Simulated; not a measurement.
# Ba3As4ScLi3, a composed functional: a self-consistent calculation at fixed positions

Program: an electronic-structure code (development build), plane waves with its own PAW datasets. The cell is a crystal's, with a point defect. It was generated, and needn't be a real material.

## Input

Lengths are in Å, energies in eV and positions fractional. Keys for the starting density, mixing and convergence are left out.

```yaml
crystal:
  lattice:
    - [-0.017375, 7.247867, 0.030537]
    - [4.71422, -0.011392, 0.01082]
    - [2.330429, 3.584942, -8.016468]
  atoms:
    - { symbol: Ba, position: [0.990811, 0.963208, 0.011596] }
    - { symbol: Ba, position: [0.629178, 0.155545, 0.700399] }
    - { symbol: Ba, position: [0.38737, 0.856517, 0.239127] }
    - { symbol: As, position: [0.652432, 0.467718, 0.981141] }
    - { symbol: As, position: [0.329959, 0.5096, 0.010837] }
    - { symbol: As, position: [0.17204, 0.145277, 0.596133] }
    - { symbol: As, position: [0.78564, 0.749814, 0.407874] }
    - { symbol: Sc, position: [0.639682, 0.252248, 0.343805] }
    - { symbol: Li, position: [0.016489, 0.346893, 0.348199] }
    - { symbol: Li, position: [0.354713, 0.6783, 0.657551] }
    - { symbol: Li, position: [0.0314, 0.735691, 0.627041] }
kpoints:
  mp_grid: { grid: [3, 4, 3], shift: [0.0, 0.5, 0.5] }
magnetization:
  spin_polarized: false
scf:
  occupations: { method: fermi_dirac }
  lower_state_search: "off"
hamiltonian:
  pseudopotentials: { kind: paw }
  xc: { exchange: r2scan, correlation: pbesol }
basis:
  ecutwfc: 500
```

## Result

- Free energy: -40174.8453 eV per cell, -3652.2587 eV per atom (its zero depends on the PAW datasets)
- Energy extrapolated to zero smearing: -40174.7358 eV per cell
- Valence electrons: 110
- k-points at the start of the run: 18
- Spin: not polarised

Electrons near each atom are the smooth valence density's integral over a sphere (radii in Å: Ba 1.40, As 1.40, Sc 1.40, Li 1.40). The spheres may overlap, only waves up to 11 Å⁻¹ are summed, and the values aren't ionic charges.

| Atom | Electrons |
|---|---|
| Ba 1 | 7.39 |
| Ba 2 | 7.42 |
| Ba 3 | 7.45 |
| As 4 | 14.26 |
| As 5 | 14.28 |
| As 6 | 14.16 |
| As 7 | 14.24 |
| Sc 8 | 9.56 |
| Li 9 | 2.68 |
| Li 10 | 2.60 |
| Li 11 | 3.00 |

Long-wave Fourier components of the smooth valence density, as its integral over the cell times exp(-iG·r), in electrons:

| h k l | d, Å | Re | Im |
|---|---|---|---|
| 0 0 1 | 8.037 | 0.53 | -6.27 |
| 1 0 0 | 6.628 | -11.0 | 6.00 |
| 1 0 1 | 6.586 | -2.72 | -0.90 |
| 0 1 0 | 4.529 | -6.81 | -3.94 |
| 0 1 1 | 4.518 | -13.9 | 5.16 |
| 1 0 -1 | 4.326 | -22.8 | -9.58 |
| 1 0 2 | 4.291 | -25.6 | -6.26 |
| 0 0 2 | 4.018 | 23.7 | 1.46 |
| 1 -1 0 | 3.961 | 19.6 | -8.85 |
| 1 1 1 | 3.943 | 30.3 | 8.07 |
| 2 0 1 | 3.624 | 18.6 | 9.63 |
| 1 -1 -1 | 3.554 | 0.16 | 0.45 |
| 1 1 0 | 3.552 | 10.3 | -0.33 |
| 1 -1 1 | 3.551 | 1.34 | 9.63 |

This state isn't known to be the ground state.
